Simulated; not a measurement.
# Sn3O4Yb3P, PBE: a self-consistent calculation at fixed positions

Program: an electronic-structure code (development build), plane waves with its own PAW datasets. The cell is disordered. It was generated, and needn't be a real material.

## Input

Lengths are in Å, energies in eV and positions fractional. Keys for the starting density, mixing and convergence are left out.

```yaml
crystal:
  lattice:
    - [6.731052, 0.793367, -0.413799]
    - [-1.82834, 5.952673, 1.639247]
    - [-0.23229, -0.644543, 5.929076]
  atoms:
    - { symbol: Sn, position: [0.999083, 0.760098, 0.359991] }
    - { symbol: Sn, position: [0.58464, 0.383231, 0.233305] }
    - { symbol: Sn, position: [0.031831, 0.451194, 0.061302] }
    - { symbol: O, position: [0.012843, 0.00633, 0.651391] }
    - { symbol: O, position: [0.491782, 0.100561, 0.627269] }
    - { symbol: O, position: [0.295041, 0.095275, 0.365841] }
    - { symbol: Yb, position: [0.245014, 0.399183, 0.617194] }
    - { symbol: Yb, position: [0.704057, 0.692195, 0.758257] }
    - { symbol: Yb, position: [0.360808, 0.885723, 0.030548] }
    - { symbol: O, position: [0.00539, 0.136039, 0.331758] }
    - { symbol: P, position: [0.802834, 0.265794, 0.646083] }
kpoints:
  mp_grid: { grid: [3, 3, 3], shift: [0.0, 0.5, 0.5] }
magnetization:
  spin_polarized: false
scf:
  occupations: { method: fermi_dirac }
  lower_state_search: "off"
hamiltonian:
  pseudopotentials: { kind: paw }
  xc: pbe
basis:
  ecutwfc: 420
```

## Result

- Free energy: -62476.1727 eV per cell, -5679.6521 eV per atom (its zero depends on the PAW datasets)
- Energy extrapolated to zero smearing: -62475.9729 eV per cell
- Valence electrons: 143
- k-points at the start of the run: 14
- Spin: not polarised

Electrons near each atom are the smooth valence density's integral over a sphere (radii in Å: Sn 1.40, O 0.95, Yb 1.40, P 1.39). The spheres may overlap, only waves up to 11 Å⁻¹ are summed, and the values aren't ionic charges.

| Atom | Electrons |
|---|---|
| Sn 1 | 12.13 |
| Sn 2 | 12.09 |
| Sn 3 | 12.21 |
| O 4 | 5.40 |
| O 5 | 5.40 |
| O 6 | 5.37 |
| Yb 7 | 21.94 |
| Yb 8 | 21.96 |
| Yb 9 | 21.90 |
| O 10 | 5.39 |
| P 11 | 4.11 |

Long-wave Fourier components of the smooth valence density, as its integral over the cell times exp(-iG·r), in electrons:

| h k l | d, Å | Re | Im |
|---|---|---|---|
| 1 0 0 | 6.645 | -0.24 | -16.3 |
| 0 1 0 | 6.255 | -10.4 | 6.89 |
| 0 0 1 | 5.867 | -5.03 | 8.62 |
| 1 -1 0 | 5.011 | 9.30 | -8.39 |
| 0 1 1 | 4.631 | -4.22 | 11.6 |
| 1 0 -1 | 4.592 | -3.18 | 9.33 |
| 1 0 1 | 4.227 | -21.9 | -6.21 |
| 1 1 0 | 4.204 | -23.4 | -10.8 |
| 1 -1 -1 | 4.202 | -11.5 | -25.8 |
| 0 1 -1 | 3.997 | 13.5 | 27.4 |
| 1 -1 1 | 3.510 | -54.2 | 21.8 |
| 1 1 1 | 3.494 | 0.20 | -56.6 |
| 1 1 -1 | 3.345 | -0.12 | -6.95 |
| 2 0 0 | 3.322 | -5.45 | -1.19 |

This state isn't known to be the ground state.
